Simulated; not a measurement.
# K2NaF6Cu, PBE +U: a self-consistent calculation at fixed positions

Program: an electronic-structure code (development build), plane waves with its own PAW datasets. The cell is a known structure type with other elements put in, at an estimated volume. It was generated, and needn't be a real material.

## Input

Lengths are in Å, energies in eV and positions fractional. Keys for the starting density, mixing and convergence are left out.

```yaml
crystal:
  lattice:
    - [0.0, 4.193568, 4.193568]
    - [4.193568, 0.0, 4.193568]
    - [4.193568, 4.193568, 0.0]
  atoms:
    - { symbol: K, position: [0.25, 0.25, 0.25], spin: 0.0 }
    - { symbol: K, position: [0.75, 0.75, 0.75], spin: 0.0 }
    - { symbol: Na, position: [0.5, 0.5, 0.5], spin: 0.0 }
    - { symbol: F, position: [0.76, 0.24, 0.24], spin: 0.0 }
    - { symbol: F, position: [0.24, 0.76, 0.24], spin: 0.0 }
    - { symbol: F, position: [0.24, 0.76, 0.76], spin: 0.0 }
    - { symbol: F, position: [0.76, 0.24, 0.76], spin: 0.0 }
    - { symbol: F, position: [0.24, 0.24, 0.76], spin: 0.0 }
    - { symbol: F, position: [0.76, 0.76, 0.24], spin: 0.0 }
    - { symbol: Cu, position: [0.0, 0.0, 0.0], spin: 1.0 }
kpoints:
  mp_grid: { grid: [4, 4, 4], shift: [0.0, 0.0, 0.0] }
magnetization:
  spin_polarized: true
scf:
  occupations: { method: tetrahedron }
hamiltonian:
  pseudopotentials: { kind: paw }
  xc: pbe
  hubbard:
    projectors: all-electron-ortho-atomic
    sites:
      - { species: Cu, l: d, u_eff: 1.89 }
      - { species: F, l: p, u_eff: 0.0 }
    v: [{ species: [Cu, F], l: [d, p], v: 1.27, r_cut: 2.415 }]
basis:
  ecutwfc: 420
```

## Result

- Free energy: -16043.6199 eV per cell, -1604.3620 eV per atom (its zero depends on the PAW datasets)
- Valence electrons: 88
- k-points at the start of the run: 8
- Spin: collinear
- Total spin moment of the cell: about 2.0 μB

Electrons near each atom are the smooth valence density's integral over a sphere (radii in Å: K 1.40, Na 1.40, F 0.96, Cu 1.40). The spheres may overlap, only waves up to 11 Å⁻¹ are summed, and the values aren't ionic charges. The spin moments are the program's own, from other spheres that don't overlap.

| Atom | Electrons | Spin moment, μB |
|---|---|---|
| K 1 | 7.77 | 0.00 |
| K 2 | 7.77 | 0.00 |
| Na 3 | 8.66 | 0.01 |
| F 4 | 6.66 | 0.15 |
| F 5 | 6.66 | 0.15 |
| F 6 | 6.66 | 0.15 |
| F 7 | 6.66 | 0.15 |
| F 8 | 6.66 | 0.15 |
| F 9 | 6.66 | 0.15 |
| Cu 10 | 18.62 | 1.05 |

Long-wave Fourier components of the smooth valence density, as its integral over the cell times exp(-iG·r), in electrons:

| h k l | d, Å | Re | Im |
|---|---|---|---|
| 0 0 1 | 4.842 | 11.3 | 0.00 |
| 0 1 0 | 4.842 | 11.3 | 0.00 |
| 1 0 0 | 4.842 | 11.3 | 0.00 |
| 1 1 1 | 4.842 | 11.3 | 0.00 |
| 0 1 1 | 4.194 | 23.3 | 0.00 |
| 1 0 1 | 4.194 | 23.3 | 0.00 |
| 1 1 0 | 4.194 | 23.3 | 0.00 |
| 0 1 -1 | 2.965 | 20.0 | 0.00 |
| 1 0 -1 | 2.965 | 20.0 | 0.00 |
| 1 1 2 | 2.965 | 20.0 | 0.00 |
| 1 2 1 | 2.965 | 20.0 | 0.00 |
| 1 -1 0 | 2.965 | 20.0 | 0.00 |
| 2 1 1 | 2.965 | 20.0 | 0.00 |
| 0 1 2 | 2.529 | 6.34 | 0.00 |

This state isn't known to be the ground state.
